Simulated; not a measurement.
# Ba2In4Ir2, PBE: a self-consistent calculation at fixed positions

Program: an electronic-structure code (development build), plane waves with its own PAW datasets. The cell matches entry 7222797 of the Crystallography Open Database, at 0.997 times its volume per atom.

## Input

Lengths are in Å, energies in eV and positions fractional. Keys for the starting density, mixing and convergence are left out.

```yaml
crystal:
  lattice:
    - [4.42899, 0.0, 0.0]
    - [2.214495, -5.751293, 0.0]
    - [0.0, 0.0, -8.052709]
  atoms:
    - { symbol: Ba, position: [0.05421, 0.89158, 0.75] }
    - { symbol: Ba, position: [0.94579, 0.10842, 0.25] }
    - { symbol: In, position: [0.33619, 0.32762, 0.94503] }
    - { symbol: In, position: [0.66381, 0.67238, 0.44503] }
    - { symbol: In, position: [0.66381, 0.67238, 0.05497] }
    - { symbol: In, position: [0.33619, 0.32762, 0.55497] }
    - { symbol: Ir, position: [0.78136, 0.43728, 0.75] }
    - { symbol: Ir, position: [0.21864, 0.56272, 0.25] }
kpoints:
  mp_grid: { grid: [4, 3, 3], shift: [0.5, 0.0, 0.0] }
magnetization:
  spin_polarized: false
scf:
  occupations: { method: fermi_dirac }
  lower_state_search: "off"
hamiltonian:
  pseudopotentials: { kind: paw }
  xc: pbe
basis:
  ecutwfc: 420
```

## Result

- Free energy: -58164.1113 eV per cell, -7270.5139 eV per atom (its zero depends on the PAW datasets)
- Energy extrapolated to zero smearing: -58164.0439 eV per cell
- Valence electrons: 106
- k-points at the start of the run: 12
- Spin: not polarised

Electrons near each atom are the smooth valence density's integral over a sphere (radii in Å: Ba 1.40, In 1.40, Ir 1.40). The spheres may overlap, only waves up to 11 Å⁻¹ are summed, and the values aren't ionic charges.

| Atom | Electrons |
|---|---|
| Ba 1 | 7.42 |
| Ba 2 | 7.42 |
| In 3 | 11.56 |
| In 4 | 11.56 |
| In 5 | 11.56 |
| In 6 | 11.56 |
| Ir 7 | 15.96 |
| Ir 8 | 15.96 |

Long-wave Fourier components of the smooth valence density, as its integral over the cell times exp(-iG·r), in electrons:

| h k l | d, Å | Re | Im |
|---|---|---|---|
| 0 1 0 | 5.751 | -36.5 | 0.00 |
| 0 1 1 | 4.680 | 14.8 | 0.00 |
| 0 1 -1 | 4.680 | -14.8 | 0.00 |
| 1 0 0 | 4.133 | -4.45 | 0.00 |
| 1 1 0 | 4.133 | -4.45 | 0.00 |
| 0 0 2 | 4.026 | -6.90 | 0.00 |
| 1 0 1 | 3.677 | -9.93 | 0.00 |
| 1 0 -1 | 3.677 | 9.93 | 0.00 |
| 1 1 1 | 3.677 | 9.93 | 0.00 |
| 1 1 -1 | 3.677 | -9.93 | 0.00 |
| 0 1 2 | 3.298 | 2.19 | 0.00 |
| 0 1 -2 | 3.298 | 2.19 | 0.00 |
| 1 2 0 | 2.899 | 21.8 | 0.00 |
| 1 -1 0 | 2.899 | 21.8 | 0.00 |

This state isn't known to be the ground state.
